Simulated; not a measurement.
# Ca4Te4, r2SCAN: a self-consistent calculation at fixed positions

Program: an electronic-structure code (development build), plane waves with its own PAW datasets. The cell is strained, with displaced atoms. It was generated, and needn't be a real material.

## Input

Lengths are in Å, energies in eV and positions fractional. Keys for the starting density, mixing and convergence are left out.

```yaml
crystal:
  lattice:
    - [-6.219249, 3.102901, 3.102551]
    - [3.101706, -3.103489, 6.189854]
    - [3.107683, 3.1025, -0.003483]
  atoms:
    - { symbol: Ca, position: [0.045829, 0.003573, 0.977195] }
    - { symbol: Ca, position: [0.032799, 0.498229, 0.475771] }
    - { symbol: Ca, position: [0.48942, 0.783157, 0.209223] }
    - { symbol: Ca, position: [0.458282, 0.267986, 0.759845] }
    - { symbol: Te, position: [0.236487, 0.330633, 0.100273] }
    - { symbol: Te, position: [0.256452, 0.928381, 0.557162] }
    - { symbol: Te, position: [0.744742, 0.131415, 0.40481] }
    - { symbol: Te, position: [0.742317, 0.593966, 0.826951] }
kpoints:
  mp_grid: { grid: [3, 3, 4], shift: [0.0, 0.0, 0.0] }
magnetization:
  spin_polarized: false
scf:
  occupations: { method: fermi_dirac }
  lower_state_search: "off"
hamiltonian:
  pseudopotentials: { kind: paw }
  xc: r2scan
basis:
  ecutwfc: 500
```

## Result

- Free energy: -35278.0706 eV per cell, -4409.7588 eV per atom (its zero depends on the PAW datasets)
- Energy extrapolated to zero smearing: -35278.0703 eV per cell
- Valence electrons: 104
- k-points at the start of the run: 19
- Spin: not polarised

Electrons near each atom are the smooth valence density's integral over a sphere (radii in Å: Ca 1.40, Te 1.40). The spheres may overlap, only waves up to 11 Å⁻¹ are summed, and the values aren't ionic charges.

| Atom | Electrons |
|---|---|
| Ca 1 | 8.64 |
| Ca 2 | 8.38 |
| Ca 3 | 8.38 |
| Ca 4 | 8.64 |
| Te 5 | 14.47 |
| Te 6 | 14.44 |
| Te 7 | 14.25 |
| Te 8 | 14.24 |

Long-wave Fourier components of the smooth valence density, as the integral over the cell of the density times exp(-iG·r), in electrons:

| h k l | d, Å | Re | Im |
|---|---|---|---|
| 0 1 0 | 7.469 | 4.72 | -9.53 |
| 1 0 0 | 7.169 | -0.77 | -6.77 |
| 1 -1 0 | 5.697 | 3.45 | -6.65 |
| 1 1 0 | 4.770 | -6.46 | -9.29 |
| 1 0 -1 | 4.201 | 4.31 | -2.42 |
| 0 0 1 | 4.196 | -3.64 | 1.20 |
| 1 -1 -1 | 3.744 | 2.99 | -7.17 |
| 0 1 -1 | 3.743 | -6.32 | 4.19 |
| 0 2 0 | 3.735 | 5.13 | 0.82 |
| 1 1 -1 | 3.585 | -16.0 | -1.84 |
| 2 0 0 | 3.585 | -20.3 | -4.75 |
| 1 -2 0 | 3.580 | -16.0 | 3.96 |
| 0 1 1 | 3.579 | -15.7 | -7.36 |
| 2 -1 0 | 3.479 | -3.01 | -6.03 |

This state isn't known to be the ground state.
